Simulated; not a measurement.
# Si4Pt4Ce2, PBE +U: a self-consistent calculation at fixed positions

Program: an electronic-structure code (development build), plane waves with its own PAW datasets. The cell is a known structure type with other elements put in, at an estimated volume. It was generated, and needn't be a real material.

## Input

Lengths are in Å, energies in eV and positions fractional. Keys for the starting density, mixing and convergence are left out.

```yaml
crystal:
  lattice:
    - [2.129943, 6.389828, -4.882905]
    - [4.259885, 0.0, 0.0]
    - [-2.129943, 2.129942, 4.882905]
  atoms:
    - { symbol: Si, position: [0.3125, 0.375, 0.0625] }
    - { symbol: Si, position: [0.8125, 0.375, 0.5625] }
    - { symbol: Si, position: [0.1875, 0.625, 0.4375] }
    - { symbol: Si, position: [0.6875, 0.625, 0.9375] }
    - { symbol: Pt, position: [0.125, 0.25, 0.625] }
    - { symbol: Pt, position: [0.625, 0.25, 0.125] }
    - { symbol: Pt, position: [0.375, 0.75, 0.875] }
    - { symbol: Pt, position: [0.875, 0.75, 0.375] }
    - { symbol: Ce, position: [0.0, 0.0, 0.0], spin: 1.0 }
    - { symbol: Ce, position: [0.5, 0.0, 0.5], spin: -1.0 }
kpoints:
  mp_grid: { grid: [3, 5, 4], shift: [0.5, 0.5, 0.5] }
magnetization:
  spin_polarized: true
scf:
  occupations: { method: cold, width: 0.168 }
hamiltonian:
  pseudopotentials: { kind: paw }
  xc: pbe
  hubbard:
    sites: [{ species: Ce, l: f, u_eff: 3.79 }]
    projectors: all-electron-ortho-atomic
basis:
  ecutwfc: 420
```

## Result

- Free energy: -65795.1161 eV per cell, -6579.5116 eV per atom (its zero depends on the PAW datasets)
- Energy extrapolated to zero smearing: -65795.1224 eV per cell
- Valence electrons: 112
- k-points at the start of the run: 30
- Spin: collinear
- Total spin moment of the cell: about 0.0 μB

Electrons near each atom are the smooth valence density's integral over a sphere (radii in Å: Si 1.40, Pt 1.40, Ce 1.40). The spheres may overlap, only waves up to 11 Å⁻¹ are summed, and the values aren't ionic charges. The spin moments are the program's own, from other spheres that don't overlap.

| Atom | Electrons | Spin moment, μB |
|---|---|---|
| Si 1 | 3.80 | 0.00 |
| Si 2 | 3.80 | 0.00 |
| Si 3 | 3.80 | 0.00 |
| Si 4 | 3.80 | 0.00 |
| Pt 5 | 17.24 | 0.00 |
| Pt 6 | 17.24 | 0.00 |
| Pt 7 | 17.24 | 0.00 |
| Pt 8 | 17.24 | 0.00 |
| Ce 9 | 9.33 | 0.98 |
| Ce 10 | 9.33 | -0.98 |

Long-wave Fourier components of the smooth valence density, as its integral over the cell times exp(-iG·r), in electrons:

| h k l | d, Å | Re | Im |
|---|---|---|---|
| 1 0 -1 | 4.883 | -42.6 | 0.00 |
| 2 0 0 | 3.905 | 7.78 | 0.00 |
| 0 1 0 | 3.905 | 7.78 | 0.00 |
| 1 1 -1 | 3.905 | 7.78 | 0.00 |
| 1 0 1 | 3.905 | 7.78 | 0.00 |
| 1 -1 1 | 3.012 | -30.2 | 0.00 |
| 2 1 0 | 3.012 | -30.2 | 0.00 |
| 3 0 -1 | 2.587 | 8.55 | 0.00 |
| 1 -1 -1 | 2.587 | 8.52 | 0.00 |
| 2 1 -2 | 2.587 | 8.51 | 0.00 |
| 0 0 2 | 2.587 | 8.54 | 0.00 |
| 2 -1 0 | 2.564 | 43.4 | 0.00 |
| 3 1 -1 | 2.564 | 43.4 | 0.00 |
| 0 1 -2 | 2.564 | 43.4 | 0.00 |

This state isn't known to be the ground state. An open f shell has many self-consistent states, and a run often ends in a higher one.
